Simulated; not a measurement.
# Mo2In2Mg, a composed functional: a self-consistent calculation at fixed positions

Program: an electronic-structure code (development build), plane waves with its own PAW datasets. The cell is a known structure type with other elements put in, then strained and with its atoms displaced. It was generated, and needn't be a real material.

## Input

Lengths are in Å, energies in eV and positions fractional. Keys for the starting density, mixing and convergence are left out.

```yaml
crystal:
  lattice:
    - [4.074649, 0.012108, -0.057103]
    - [-2.026839, 3.64332, 0.016801]
    - [-0.098361, -0.023371, 6.82229]
  atoms:
    - { symbol: Mo, position: [0.335016, 0.660296, 0.382365] }
    - { symbol: Mo, position: [0.644008, 0.332003, 0.620126] }
    - { symbol: In, position: [0.362748, 0.662862, 0.735814] }
    - { symbol: In, position: [0.652181, 0.353441, 0.268921] }
    - { symbol: Mg, position: [0.992049, 0.006498, 0.003258] }
kpoints:
  mp_grid: { grid: [5, 5, 3], shift: [0.0, 0.0, 0.5] }
magnetization:
  spin_polarized: false
scf:
  occupations: { method: fermi_dirac }
  lower_state_search: "off"
hamiltonian:
  pseudopotentials: { kind: paw }
  xc: { exchange: r2scan, correlation: pbesol }
basis:
  ecutwfc: 500
```

## Result

- Free energy: -23111.8489 eV per cell, -4622.3698 eV per atom (its zero depends on the PAW datasets)
- Energy extrapolated to zero smearing: -23111.7871 eV per cell
- Valence electrons: 64
- k-points at the start of the run: 38
- Spin: not polarised

Electrons near each atom are the smooth valence density's integral over a sphere (radii in Å: Mo 1.40, In 1.40, Mg 1.40). The spheres may overlap, only waves up to 11 Å⁻¹ are summed, and the values aren't ionic charges.

| Atom | Electrons |
|---|---|
| Mo 1 | 12.98 |
| Mo 2 | 12.99 |
| In 3 | 12.20 |
| In 4 | 12.21 |
| Mg 5 | 8.80 |

Long-wave Fourier components of the smooth valence density, as its integral over the cell times exp(-iG·r), in electrons:

| h k l | d, Å | Re | Im |
|---|---|---|---|
| 0 0 1 | 6.820 | -11.4 | -0.01 |
| 0 1 0 | 3.649 | -11.8 | -0.04 |
| 1 0 0 | 3.566 | -13.4 | 0.20 |
| 1 -1 0 | 3.548 | -5.26 | 0.35 |
| 0 0 2 | 3.410 | -7.55 | 0.16 |
| 0 1 -1 | 3.226 | 18.1 | -0.79 |
| 0 1 1 | 3.209 | 10.9 | 0.64 |
| 1 0 -1 | 3.197 | 11.7 | 2.09 |
| 1 -1 -1 | 3.176 | 17.7 | 0.85 |
| 1 0 1 | 3.124 | 18.2 | -0.77 |
| 1 -1 1 | 3.120 | 7.67 | 1.17 |
| 0 1 -2 | 2.500 | 21.3 | 0.30 |
| 1 0 -2 | 2.500 | 5.33 | -0.45 |
| 1 -1 -2 | 2.486 | 18.3 | 1.50 |

This state isn't known to be the ground state.
